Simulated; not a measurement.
# AgAuTl4, r2SCAN: a self-consistent calculation at fixed positions

Program: an electronic-structure code (development build), plane waves with its own PAW datasets. The cell is a crystal's, with a point defect. It was generated, and needn't be a real material.

## Input

Lengths are in Å, energies in eV and positions fractional. Keys for the starting density, mixing and convergence are left out.

```yaml
crystal:
  lattice:
    - [0.02875, 0.067876, 5.716156]
    - [3.718565, -3.675506, 2.832716]
    - [3.666823, 3.652513, -2.795444]
  atoms:
    - { symbol: Ag, position: [0.310068, 0.944228, 0.035741] }
    - { symbol: Au, position: [0.65919, 0.007423, 0.939783] }
    - { symbol: Tl, position: [0.649934, 0.517342, 0.839222] }
    - { symbol: Tl, position: [0.130644, 0.175281, 0.561545] }
    - { symbol: Tl, position: [0.37136, 0.483111, 0.221695] }
    - { symbol: Tl, position: [0.81474, 0.805469, 0.459192] }
kpoints:
  mp_grid: { grid: [4, 4, 4], shift: [0.0, 0.0, 0.0] }
magnetization:
  spin_polarized: false
scf:
  occupations: { method: fermi_dirac }
  lower_state_search: "off"
hamiltonian:
  pseudopotentials: { kind: paw }
  xc: r2scan
basis:
  ecutwfc: 500
```

## Result

- Free energy: -66600.5849 eV per cell, -11100.0975 eV per atom (its zero depends on the PAW datasets)
- Energy extrapolated to zero smearing: -66600.5269 eV per cell
- Valence electrons: 90
- k-points at the start of the run: 36
- Spin: not polarised

Electrons near each atom are the smooth valence density's integral over a sphere (radii in Å: Ag 1.40, Au 1.40, Tl 1.40). The spheres may overlap, only waves up to 11 Å⁻¹ are summed, and the values aren't ionic charges.

| Atom | Electrons |
|---|---|
| Ag 1 | 18.20 |
| Au 2 | 17.95 |
| Tl 3 | 11.29 |
| Tl 4 | 11.32 |
| Tl 5 | 11.26 |
| Tl 6 | 11.29 |

Long-wave Fourier components of the smooth valence density, as its integral over the cell times exp(-iG·r), in electrons:

| h k l | d, Å | Re | Im |
|---|---|---|---|
| 0 1 0 | 5.242 | 19.2 | 5.41 |
| 0 0 1 | 5.209 | 18.7 | 2.14 |
| 1 0 0 | 4.575 | -16.0 | 0.89 |
| 1 1 0 | 4.542 | -7.71 | -5.63 |
| 1 0 -1 | 4.497 | -10.6 | -2.90 |
| 1 1 -1 | 4.471 | -5.27 | -0.21 |
| 0 1 -1 | 3.697 | 9.24 | -0.06 |
| 0 1 1 | 3.692 | 18.2 | 7.78 |
| 1 0 1 | 2.889 | -31.8 | -0.69 |
| 1 -1 0 | 2.888 | 7.69 | 0.93 |
| 1 1 1 | 2.879 | 10.7 | -6.45 |
| 1 -1 -1 | 2.867 | -25.1 | -2.41 |
| 1 2 0 | 2.864 | -19.8 | -4.91 |
| 2 1 -1 | 2.857 | 3.72 | 1.19 |

This state isn't known to be the ground state.
